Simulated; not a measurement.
# Mn10Si6, r2SCAN: a self-consistent calculation at fixed positions

Program: an electronic-structure code (development build), plane waves with its own PAW datasets. The cell matches entry 7222430 of the Crystallography Open Database, at 1.028 times its volume per atom.

## Input

Lengths are in Å, energies in eV and positions fractional. Keys for the starting density, mixing and convergence are left out.

```yaml
crystal:
  lattice:
    - [3.482911, 6.005349, 0.0]
    - [3.482911, -6.005349, 0.0]
    - [0.0, 0.0, -4.840765]
  atoms:
    - { symbol: Mn, position: [0.33255, 0.66745, 0.0] }
    - { symbol: Mn, position: [0.66745, 0.33255, 0.5] }
    - { symbol: Mn, position: [0.66745, 0.33255, 0.0] }
    - { symbol: Mn, position: [0.33255, 0.66745, 0.5] }
    - { symbol: Mn, position: [0.7627, 0.7627, 0.75] }
    - { symbol: Mn, position: [0.2373, 0.2373, 0.25] }
    - { symbol: Mn, position: [0.23427, 0.99973, 0.75] }
    - { symbol: Mn, position: [0.76573, 0.00027, 0.25] }
    - { symbol: Mn, position: [0.99973, 0.23427, 0.75] }
    - { symbol: Mn, position: [0.00027, 0.76573, 0.25] }
    - { symbol: Si, position: [0.5991, 0.5991, 0.25] }
    - { symbol: Si, position: [0.4009, 0.4009, 0.75] }
    - { symbol: Si, position: [0.00073, 0.40053, 0.25] }
    - { symbol: Si, position: [0.99927, 0.59947, 0.75] }
    - { symbol: Si, position: [0.40053, 0.00073, 0.25] }
    - { symbol: Si, position: [0.59947, 0.99927, 0.75] }
kpoints:
  mp_grid: { grid: [3, 3, 4], shift: [0.0, 0.0, 0.5] }
magnetization:
  spin_polarized: false
scf:
  occupations: { method: fermi_dirac }
  lower_state_search: "off"
hamiltonian:
  pseudopotentials: { kind: paw }
  xc: r2scan
basis:
  ecutwfc: 500
```

## Result

- Free energy: -42873.0366 eV per cell, -2679.5648 eV per atom (its zero depends on the PAW datasets)
- Energy extrapolated to zero smearing: -42872.7234 eV per cell
- Valence electrons: 174
- k-points at the start of the run: 8
- Spin: not polarised

Electrons near each atom are the smooth valence density's integral over a sphere (radii in Å: Mn 1.40, Si 1.40). The spheres may overlap, only waves up to 11 Å⁻¹ are summed, and the values aren't ionic charges.

| Atom | Electrons |
|---|---|
| Mn 1 | 15.11 |
| Mn 2 | 15.11 |
| Mn 3 | 15.11 |
| Mn 4 | 15.11 |
| Mn 5 | 14.59 |
| Mn 6 | 14.59 |
| Mn 7 | 14.57 |
| Mn 8 | 14.57 |
| Mn 9 | 14.57 |
| Mn 10 | 14.57 |
| Si 11 | 3.84 |
| Si 12 | 3.84 |
| Si 13 | 3.85 |
| Si 14 | 3.85 |
| Si 15 | 3.85 |
| Si 16 | 3.85 |

Long-wave Fourier components of the smooth valence density, as the integral over the cell of the density times exp(-iG·r), in electrons:

| h k l | d, Å | Re | Im |
|---|---|---|---|
| 0 1 0 | 6.026 | 1.46 | 0.00 |
| 1 0 0 | 6.026 | 1.46 | 0.00 |
| 1 -1 0 | 6.005 | 1.23 | 0.00 |
| 0 1 1 | 3.774 | -0.11 | 0.00 |
| 0 1 -1 | 3.774 | 0.11 | 0.00 |
| 1 0 1 | 3.774 | -0.11 | 0.00 |
| 1 0 -1 | 3.774 | 0.11 | 0.00 |
| 1 1 0 | 3.483 | 23.7 | 0.00 |
| 1 -2 0 | 3.471 | 23.2 | 0.00 |
| 2 -1 0 | 3.471 | 23.2 | 0.00 |
| 0 2 0 | 3.013 | -38.0 | 0.00 |
| 2 0 0 | 3.013 | -38.0 | 0.00 |
| 2 -2 0 | 3.003 | -36.8 | 0.00 |
| 1 1 1 | 2.827 | 32.9 | 0.00 |

This state isn't known to be the ground state. Spin polarisation was switched off, and a magnetic state may lie much lower.
